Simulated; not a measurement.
# N2CW2Sr2, PBE: a self-consistent calculation at fixed positions

Program: an electronic-structure code (development build), plane waves with its own PAW datasets. The cell is a known structure type with other elements put in, at an estimated volume. It was generated, and needn't be a real material.

## Input

Lengths are in Å, energies in eV and positions fractional. Keys for the starting density, mixing and convergence are left out.

```yaml
crystal:
  lattice:
    - [0.0, 4.082843, 0.0]
    - [4.621149, -2.041422, 0.0]
    - [0.949731, 0.0, -6.898274]
  atoms:
    - { symbol: "N", position: [0.1156, 0.2312, 0.5542] }
    - { symbol: "N", position: [0.8844, 0.7688, 0.4458] }
    - { symbol: C, position: [0.0, 0.0, 0.5] }
    - { symbol: W, position: [0.37041, 0.74082, 0.85173] }
    - { symbol: W, position: [0.62959, 0.25918, 0.14827] }
    - { symbol: Sr, position: [0.31766, 0.63532, 0.27079] }
    - { symbol: Sr, position: [0.68234, 0.36468, 0.72921] }
kpoints:
  mp_grid: { grid: [5, 4, 3], shift: [0.0, 0.0, 0.5] }
magnetization:
  spin_polarized: false
scf:
  occupations: { method: fermi_dirac }
  lower_state_search: "off"
hamiltonian:
  pseudopotentials: { kind: paw }
  xc: pbe
basis:
  ecutwfc: 420
```

## Result

- Free energy: -28864.8810 eV per cell, -4123.5544 eV per atom (its zero depends on the PAW datasets)
- Energy extrapolated to zero smearing: -28864.7236 eV per cell
- Valence electrons: 62
- k-points at the start of the run: 31
- Spin: not polarised

Electrons near each atom are the smooth valence density's integral over a sphere (radii in Å: N 1.02, C 1.06, W 1.40, Sr 1.40). The spheres may overlap, only waves up to 11 Å⁻¹ are summed, and the values aren't ionic charges.

| Atom | Electrons |
|---|---|
| N 1 | 5.46 |
| N 2 | 5.46 |
| C 3 | 5.63 |
| W 4 | 12.15 |
| W 5 | 12.15 |
| Sr 6 | 8.40 |
| Sr 7 | 8.40 |

Long-wave Fourier components of the smooth valence density, as its integral over the cell times exp(-iG·r), in electrons:

| h k l | d, Å | Re | Im |
|---|---|---|---|
| 0 0 1 | 6.898 | 0.19 | 0.00 |
| 0 1 0 | 4.578 | -6.27 | 0.00 |
| 0 1 1 | 4.079 | -6.46 | 0.00 |
| 1 0 0 | 3.729 | -8.57 | 0.00 |
| 1 -1 0 | 3.729 | -8.57 | 0.00 |
| 0 1 -1 | 3.595 | -0.15 | 0.00 |
| 0 0 2 | 3.449 | -6.49 | 0.00 |
| 1 0 1 | 3.359 | -12.3 | 0.00 |
| 1 -1 -1 | 3.359 | -12.3 | 0.00 |
| 1 0 -1 | 3.207 | -15.0 | 0.00 |
| 1 -1 1 | 3.207 | -15.0 | 0.00 |
| 0 1 2 | 2.955 | -11.1 | 0.00 |
| 1 0 2 | 2.605 | 18.6 | 0.00 |
| 1 -1 -2 | 2.605 | 18.6 | 0.00 |

This state isn't known to be the ground state.
